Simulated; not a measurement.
# CdRb2Se2O6, a composed functional: a self-consistent calculation at fixed positions

Program: an electronic-structure code (development build), plane waves with its own PAW datasets. The cell is a known structure type with other elements put in, at an estimated volume, with no exact symmetry. It was generated, and needn't be a real material.

## Input

Lengths are in Å, energies in eV and positions fractional. Keys for the starting density, mixing and convergence are left out.

```yaml
crystal:
  lattice:
    - [5.72681046, 0.01876519, 0.10820123]
    - [-2.8471543, 4.92450826, -0.11708445]
    - [-2.73462387, 1.55232867, 6.49888383]
  atoms:
    - { symbol: Cd, position: [0.997575, 0.992784, 0.004073] }
    - { symbol: Rb, position: [0.81482, 0.189035, 0.417013] }
    - { symbol: Rb, position: [0.200212, 0.806876, 0.586782] }
    - { symbol: Se, position: [0.622426, 0.360089, 0.884525] }
    - { symbol: Se, position: [0.381779, 0.640029, 0.127802] }
    - { symbol: O, position: [0.759379, 0.250935, 0.777665] }
    - { symbol: O, position: [0.734907, 0.692888, 0.767834] }
    - { symbol: O, position: [0.283336, 0.25238, 0.776901] }
    - { symbol: O, position: [0.277155, 0.749494, 0.2326] }
    - { symbol: O, position: [0.715809, 0.74346, 0.222449] }
    - { symbol: O, position: [0.266959, 0.29382, 0.232117] }
kpoints:
  mp_grid: { grid: [4, 4, 3], shift: [0.5, 0.0, 0.5] }
magnetization:
  spin_polarized: false
scf:
  occupations: { method: fermi_dirac }
  lower_state_search: "off"
hamiltonian:
  pseudopotentials: { kind: paw }
  xc:
    exchange: { pbe: { weight: 1.0, kappa: 0.846, mu: 0.1246 } }
    correlation: { pbe: { weight: 1.0, beta: 0.0705 } }
basis:
  ecutwfc: 420
```

## Result

- Free energy: -28785.2105 eV per cell, -2616.8373 eV per atom (its zero depends on the PAW datasets)
- Energy extrapolated to zero smearing: -28785.2105 eV per cell
- Valence electrons: 106
- k-points at the start of the run: 24
- Spin: not polarised

Electrons near each atom are the smooth valence density's integral over a sphere (radii in Å: Cd 1.40, Rb 1.40, Se 1.40, O 0.95). The spheres may overlap, only waves up to 11 Å⁻¹ are summed, and the values aren't ionic charges.

| Atom | Electrons |
|---|---|
| Cd 1 | 18.63 |
| Rb 2 | 7.47 |
| Rb 3 | 7.47 |
| Se 4 | 17.15 |
| Se 5 | 17.84 |
| O 6 | 5.74 |
| O 7 | 5.76 |
| O 8 | 5.75 |
| O 9 | 5.95 |
| O 10 | 5.81 |
| O 11 | 5.73 |

Long-wave Fourier components of the smooth valence density, as its integral over the cell times exp(-iG·r), in electrons:

| h k l | d, Å | Re | Im |
|---|---|---|---|
| 0 0 1 | 6.569 | 30.9 | -1.14 |
| 1 0 0 | 4.839 | -2.02 | 0.35 |
| 0 1 0 | 4.814 | 0.71 | 0.65 |
| 1 -1 -1 | 4.737 | -2.35 | -0.45 |
| 1 -1 0 | 4.495 | 15.9 | 0.69 |
| 1 0 -1 | 4.400 | 15.6 | 0.01 |
| 0 1 1 | 4.366 | 19.0 | -0.39 |
| 1 0 1 | 3.533 | -17.1 | 2.47 |
| 0 1 -1 | 3.531 | -17.1 | 0.19 |
| 1 -1 -2 | 3.410 | -16.1 | -1.06 |
| 0 0 2 | 3.284 | -7.36 | -0.36 |
| 1 -1 1 | 3.150 | 41.7 | -2.16 |
| 1 0 -2 | 3.058 | 40.5 | 1.40 |
| 0 1 2 | 3.041 | 44.2 | -1.46 |

This state isn't known to be the ground state.
